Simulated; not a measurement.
# Li, a composed functional: a self-consistent calculation at fixed positions

Program: an electronic-structure code (development build), plane waves with its own PAW datasets. The cell matches entry 9011627 of the Crystallography Open Database, at 1.034 times its volume per atom.

## Input

Lengths are in Å, energies in eV and positions fractional. Keys for the starting density, mixing and convergence are left out.

```yaml
crystal:
  lattice:
    - [0.0, 2.22976466, 2.22976466]
    - [2.22976466, 0.0, 2.22976466]
    - [2.22976466, 2.22976466, 0.0]
  atoms:
    - { symbol: Li, position: [0.0, 0.0, 0.0] }
kpoints:
  mp_grid: { grid: [7, 7, 7], shift: [0.0, 0.0, 0.0] }
magnetization:
  spin_polarized: false
scf:
  occupations: { method: fermi_dirac }
  lower_state_search: "off"
hamiltonian:
  pseudopotentials: { kind: paw }
  xc: { exchange: r2scan, correlation: pbesol }
basis:
  ecutwfc: 500
```

## Result

- Free energy: -205.5539 eV per cell, -205.5539 eV per atom (its zero depends on the PAW datasets)
- Energy extrapolated to zero smearing: -205.5505 eV per cell
- Valence electrons: 3
- k-points at the start of the run: 20
- Spin: not polarised

Electrons near each atom are the smooth valence density's integral over a sphere (radii in Å: Li 1.40). The spheres may overlap, only waves up to 11 Å⁻¹ are summed, and the values aren't ionic charges.

| Atom | Electrons |
|---|---|
| Li 1 | 2.45 |

Long-wave Fourier components of the smooth valence density, as its integral over the cell times exp(-iG·r), in electrons:

| h k l | d, Å | Re | Im |
|---|---|---|---|
| 0 0 1 | 2.575 | 1.65 | 0.00 |
| 0 1 0 | 2.575 | 1.65 | 0.00 |
| 1 0 0 | 2.575 | 1.65 | 0.00 |
| 1 1 1 | 2.575 | 1.65 | 0.00 |
| 0 1 1 | 2.230 | 1.58 | 0.00 |
| 1 0 1 | 2.230 | 1.58 | 0.00 |
| 1 1 0 | 2.230 | 1.58 | 0.00 |
| 0 1 -1 | 1.577 | 1.30 | 0.00 |
| 1 0 -1 | 1.577 | 1.30 | 0.00 |
| 1 1 2 | 1.577 | 1.30 | 0.00 |
| 1 -1 0 | 1.577 | 1.30 | 0.00 |
| 1 2 1 | 1.577 | 1.30 | 0.00 |
| 2 1 1 | 1.577 | 1.30 | 0.00 |
| 0 1 2 | 1.345 | 1.12 | 0.00 |

This state isn't known to be the ground state.
